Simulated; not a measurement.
# K2Cu2Pt2S6, r2SCAN: a self-consistent calculation at fixed positions

Program: an electronic-structure code (development build), plane waves with its own PAW datasets. The cell is a known structure type with other elements put in, then strained and with its atoms displaced. It was generated, and needn't be a real material.

## Input

Lengths are in Å, energies in eV and positions fractional. Keys for the starting density, mixing and convergence are left out.

```yaml
crystal:
  lattice:
    - [3.646865, 0.033729, 0.055862]
    - [1.759863, -6.740863, 0.10865]
    - [-0.146772, 0.112526, -9.464702]
  atoms:
    - { symbol: K, position: [0.689242, 0.498507, 0.743316] }
    - { symbol: K, position: [0.263869, 0.492038, 0.283162] }
    - { symbol: Cu, position: [0.456267, 0.04758, 0.728301] }
    - { symbol: Cu, position: [0.557963, 0.864715, 0.284832] }
    - { symbol: Pt, position: [0.010269, 0.000873, 0.985587] }
    - { symbol: Pt, position: [0.999197, 0.008821, 0.513743] }
    - { symbol: S, position: [0.019164, 0.905995, 0.739837] }
    - { symbol: S, position: [0.89108, 0.126612, 0.249489] }
    - { symbol: S, position: [0.335311, 0.220986, 0.969804] }
    - { symbol: S, position: [0.71888, 0.751764, 0.468181] }
    - { symbol: S, position: [0.577586, 0.752225, 0.042055] }
    - { symbol: S, position: [0.376341, 0.292465, 0.545873] }
kpoints:
  mp_grid: { grid: [5, 3, 2], shift: [0.0, 0.5, 0.5] }
magnetization:
  spin_polarized: false
scf:
  occupations: { method: gaussian, width: 0.0269 }
  lower_state_search: "off"
hamiltonian:
  pseudopotentials: { kind: paw }
  xc: r2scan
basis:
  ecutwfc: 500
```

## Result

- Free energy: -46859.7715 eV per cell, -3904.9810 eV per atom (its zero depends on the PAW datasets)
- Energy extrapolated to zero smearing: -46859.7695 eV per cell
- Valence electrons: 128
- k-points at the start of the run: 15
- Spin: not polarised

Electrons near each atom are the smooth valence density's integral over a sphere (radii in Å: K 1.40, Cu 1.40, Pt 1.40, S 1.32). The spheres may overlap, only waves up to 11 Å⁻¹ are summed, and the values aren't ionic charges.

| Atom | Electrons |
|---|---|
| K 1 | 7.90 |
| K 2 | 7.93 |
| Cu 3 | 19.22 |
| Cu 4 | 18.99 |
| Pt 5 | 17.13 |
| Pt 6 | 17.06 |
| S 7 | 5.93 |
| S 8 | 5.25 |
| S 9 | 5.50 |
| S 10 | 5.73 |
| S 11 | 5.31 |
| S 12 | 5.30 |

Long-wave Fourier components of the smooth valence density, as its integral over the cell times exp(-iG·r), in electrons:

| h k l | d, Å | Re | Im |
|---|---|---|---|
| 0 0 1 | 9.459 | -8.86 | 3.45 |
| 0 1 0 | 6.755 | 53.0 | 6.13 |
| 0 1 -1 | 5.562 | -17.0 | -9.80 |
| 0 1 1 | 5.435 | 14.7 | 6.40 |
| 0 0 2 | 4.730 | -9.40 | 3.06 |
| 0 1 -2 | 3.919 | 13.7 | -4.83 |
| 0 1 2 | 3.831 | 0.87 | -7.03 |
| 1 0 0 | 3.536 | -9.47 | 1.45 |
| 1 1 0 | 3.502 | -5.83 | -6.22 |
| 0 2 0 | 3.378 | 34.5 | 6.19 |
| 1 0 -1 | 3.339 | 0.21 | -3.04 |
| 1 1 -1 | 3.324 | 4.99 | -5.13 |
| 1 0 1 | 3.287 | 6.91 | -2.09 |
| 1 1 1 | 3.246 | 4.58 | -1.48 |

This state isn't known to be the ground state.
